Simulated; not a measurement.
# N4S4C4Eu2, PBEsol: a self-consistent calculation at fixed positions

Program: an electronic-structure code (development build), plane waves with its own PAW datasets. The cell is a slab in vacuum. It was generated, and needn't be a real material.

## Input

Lengths are in Å, energies in eV and positions fractional. Keys for the starting density, mixing and convergence are left out.

```yaml
crystal:
  lattice:
    - [8.159113, 0.0, 0.0]
    - [0.152314, -5.911423, 0.0]
    - [0.0, 0.0, 14.573156]
  atoms:
    - { symbol: "N", position: [0.453544, 0.434606, 0.269426] }
    - { symbol: "N", position: [0.059423, 0.593936, 0.311661] }
    - { symbol: "N", position: [0.556846, 0.946058, 0.107274] }
    - { symbol: "N", position: [0.948652, 0.771794, 0.062463] }
    - { symbol: S, position: [0.331837, 0.435804, 0.089182] }
    - { symbol: S, position: [0.180508, 0.999563, 0.242743] }
    - { symbol: S, position: [0.685768, 0.942375, 0.285943] }
    - { symbol: S, position: [0.833304, 0.370346, 0.134905] }
    - { symbol: C, position: [0.408329, 0.440301, 0.19608] }
    - { symbol: C, position: [0.106872, 0.765432, 0.283076] }
    - { symbol: C, position: [0.611174, 0.936255, 0.178047] }
    - { symbol: C, position: [0.896473, 0.610246, 0.090061] }
    - { symbol: Eu, position: [0.253918, 0.928185, 0.034861] }
    - { symbol: Eu, position: [0.754823, 0.439054, 0.339751] }
kpoints:
  mp_grid: { grid: [3, 3, 1], shift: [0.5, 0.0, 0.0] }
magnetization:
  spin_polarized: false
scf:
  occupations: { method: fermi_dirac }
  lower_state_search: "off"
hamiltonian:
  pseudopotentials: { kind: paw }
  xc: pbesol
basis:
  ecutwfc: 420
```

## Result

- Free energy: -23355.7673 eV per cell, -1668.2691 eV per atom (its zero depends on the PAW datasets)
- Energy extrapolated to zero smearing: -23354.7848 eV per cell
- Valence electrons: 94
- k-points at the start of the run: 5
- Spin: not polarised

Electrons near each atom are the smooth valence density's integral over a sphere (radii in Å: N 1.02, S 1.32, C 1.06, Eu 1.40). The spheres may overlap, only waves up to 11 Å⁻¹ are summed, and the values aren't ionic charges.

| Atom | Electrons |
|---|---|
| N 1 | 5.38 |
| N 2 | 5.29 |
| N 3 | 5.39 |
| N 4 | 5.40 |
| S 5 | 5.58 |
| S 6 | 5.63 |
| S 7 | 5.57 |
| S 8 | 5.59 |
| C 9 | 4.93 |
| C 10 | 4.85 |
| C 11 | 4.95 |
| C 12 | 4.98 |
| Eu 13 | 14.69 |
| Eu 14 | 14.69 |

Long-wave Fourier components of the smooth valence density, as its integral over the cell times exp(-iG·r), in electrons:

| h k l | d, Å | Re | Im |
|---|---|---|---|
| 0 0 1 | 14.573 | 26.5 | -64.2 |
| 1 0 0 | 8.156 | 0.23 | 0.40 |
| 0 0 2 | 7.287 | -11.7 | -11.5 |
| 1 0 1 | 7.117 | 6.67 | -16.6 |
| 1 0 -1 | 7.117 | -9.14 | -19.2 |
| 0 1 0 | 5.911 | -4.19 | 9.59 |
| 0 1 1 | 5.478 | 18.7 | 19.8 |
| 0 1 -1 | 5.478 | 13.5 | 0.48 |
| 1 0 2 | 5.434 | -9.36 | -9.04 |
| 1 0 -2 | 5.434 | 16.4 | -18.1 |
| 0 0 3 | 4.858 | 23.0 | -9.27 |
| 1 1 0 | 4.846 | 3.99 | -8.07 |
| 1 -1 0 | 4.729 | -12.4 | -26.1 |
| 1 1 1 | 4.599 | -3.73 | -4.18 |

This state isn't known to be the ground state.
